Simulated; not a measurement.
# Y2Rb2S4N, r2SCAN: a self-consistent calculation at fixed positions

Program: an electronic-structure code (development build), plane waves with its own PAW datasets. The cell is a crystal's, with a point defect. It was generated, and needn't be a real material.

## Input

Lengths are in Å, energies in eV and positions fractional. Keys for the starting density, mixing and convergence are left out.

```yaml
crystal:
  lattice:
    - [5.997218, 3.454279, -0.044569]
    - [-2.010833, 3.474649, 0.095614]
    - [1.867207, 1.283003, 7.298911]
  atoms:
    - { symbol: "Y", position: [0.000406, 0.492843, 0.477159] }
    - { symbol: "Y", position: [0.517651, 0.010811, 0.507968] }
    - { symbol: Rb, position: [0.990316, 0.02718, 0.016326] }
    - { symbol: Rb, position: [0.492671, 0.517244, 0.970078] }
    - { symbol: S, position: [0.273963, 0.491857, 0.671528] }
    - { symbol: S, position: [0.770802, 0.022587, 0.702654] }
    - { symbol: S, position: [0.214628, 0.011826, 0.30872] }
    - { symbol: S, position: [0.733953, 0.527483, 0.27257] }
    - { symbol: "N", position: [0.412855, 0.390844, 0.347653] }
kpoints:
  mp_grid: { grid: [3, 5, 3], shift: [0.0, 0.0, 0.0] }
magnetization:
  spin_polarized: false
scf:
  occupations: { method: fermi_dirac, width: 0.0234 }
  lower_state_search: "off"
hamiltonian:
  pseudopotentials: { kind: paw }
  xc: r2scan
basis:
  ecutwfc: 500
```

## Result

- Free energy: -18294.6133 eV per cell, -2032.7348 eV per atom (its zero depends on the PAW datasets)
- Energy extrapolated to zero smearing: -18294.6040 eV per cell
- Valence electrons: 69
- k-points at the start of the run: 23
- Spin: not polarised

Electrons near each atom are the smooth valence density's integral over a sphere (radii in Å: Y 1.40, Rb 1.40, S 1.32, N 1.02). The spheres may overlap, only waves up to 11 Å⁻¹ are summed, and the values aren't ionic charges.

| Atom | Electrons |
|---|---|
| Y 1 | 8.91 |
| Y 2 | 9.05 |
| Rb 3 | 7.54 |
| Rb 4 | 7.53 |
| S 5 | 5.44 |
| S 6 | 5.47 |
| S 7 | 5.48 |
| S 8 | 5.43 |
| N 9 | 4.63 |

Long-wave Fourier components of the smooth valence density, as its integral over the cell times exp(-iG·r), in electrons:

| h k l | d, Å | Re | Im |
|---|---|---|---|
| 0 0 1 | 7.307 | -13.0 | -4.45 |
| 1 0 0 | 6.624 | -3.41 | -1.19 |
| 1 0 1 | 5.818 | 0.28 | 1.39 |
| 1 0 -1 | 4.324 | 3.76 | 2.85 |
| 0 1 0 | 4.011 | -3.09 | -4.09 |
| 1 0 2 | 3.682 | 3.30 | -3.29 |
| 0 0 2 | 3.654 | 9.99 | 3.97 |
| 0 1 1 | 3.590 | 0.26 | 4.60 |
| 1 -1 0 | 3.456 | 3.78 | 2.27 |
| 0 1 -1 | 3.446 | 2.58 | -0.52 |
| 2 0 1 | 3.411 | -0.08 | -1.06 |
| 1 1 0 | 3.407 | 0.60 | 3.45 |
| 1 1 1 | 3.340 | 10.6 | -3.62 |
| 2 0 0 | 3.312 | 10.6 | 2.71 |

This state isn't known to be the ground state.
